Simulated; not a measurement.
# Ir4Si4Y2, r2SCAN: a self-consistent calculation at fixed positions

Program: an electronic-structure code (development build), plane waves with its own PAW datasets. The cell is a known structure type with other elements put in, at an estimated volume. It was generated, and needn't be a real material.

## Input

Lengths are in Å, energies in eV and positions fractional. Keys for the starting density, mixing and convergence are left out.

```yaml
crystal:
  lattice:
    - [0.0, 5.002404, 3.111152]
    - [0.0, -5.002404, 3.111152]
    - [5.859851, 0.0, -3.111152]
  atoms:
    - { symbol: Ir, position: [0.74763, 0.49763, 0.99526] }
    - { symbol: Ir, position: [0.00237, 0.75237, 0.50474] }
    - { symbol: Ir, position: [0.25237, 0.50237, 0.00474] }
    - { symbol: Ir, position: [0.99763, 0.24763, 0.49526] }
    - { symbol: Si, position: [0.696, 0.804, 0.25] }
    - { symbol: Si, position: [0.054, 0.446, 0.25] }
    - { symbol: Si, position: [0.304, 0.196, 0.75] }
    - { symbol: Si, position: [0.946, 0.554, 0.75] }
    - { symbol: "Y", position: [0.375, 0.125, 0.25] }
    - { symbol: "Y", position: [0.625, 0.875, 0.75] }
kpoints:
  mp_grid: { grid: [4, 4, 3], shift: [0.5, 0.5, 0.5] }
magnetization:
  spin_polarized: false
scf:
  occupations: { method: fermi_dirac }
  lower_state_search: "off"
hamiltonian:
  pseudopotentials: { kind: paw }
  xc: r2scan
basis:
  ecutwfc: 500
```

## Result

- Free energy: -58079.7126 eV per cell, -5807.9713 eV per atom (its zero depends on the PAW datasets)
- Energy extrapolated to zero smearing: -58079.6097 eV per cell
- Valence electrons: 106
- k-points at the start of the run: 16
- Spin: not polarised

Electrons near each atom are the smooth valence density's integral over a sphere (radii in Å: Ir 1.40, Si 1.40, Y 1.40). The spheres may overlap, only waves up to 11 Å⁻¹ are summed, and the values aren't ionic charges.

| Atom | Electrons |
|---|---|
| Ir 1 | 16.51 |
| Ir 2 | 16.51 |
| Ir 3 | 16.51 |
| Ir 4 | 16.51 |
| Si 5 | 4.36 |
| Si 6 | 4.36 |
| Si 7 | 4.36 |
| Si 8 | 4.36 |
| Y 9 | 8.69 |
| Y 10 | 8.69 |

Long-wave Fourier components of the smooth valence density, as its integral over the cell times exp(-iG·r), in electrons:

| h k l | d, Å | Re | Im |
|---|---|---|---|
| 0 1 0 | 4.817 | -18.9 | 0.00 |
| 0 1 -1 | 4.817 | -18.9 | 0.00 |
| 1 0 0 | 4.817 | 18.9 | 0.00 |
| 1 0 -1 | 4.817 | -18.9 | 0.00 |
| 1 -1 1 | 3.805 | -6.96 | 0.00 |
| 1 -1 -1 | 3.805 | 6.96 | 0.00 |
| 0 1 1 | 3.141 | -28.1 | 0.00 |
| 0 1 -2 | 3.141 | -28.1 | 0.00 |
| 1 0 1 | 3.141 | -28.1 | 0.00 |
| 1 0 -2 | 3.141 | 28.1 | 0.00 |
| 0 0 2 | 2.930 | 24.7 | 0.00 |
| 1 -2 0 | 2.851 | -9.51 | 0.00 |
| 1 -2 1 | 2.851 | 9.51 | 0.00 |
| 2 -1 0 | 2.851 | 9.51 | 0.00 |

This state isn't known to be the ground state.
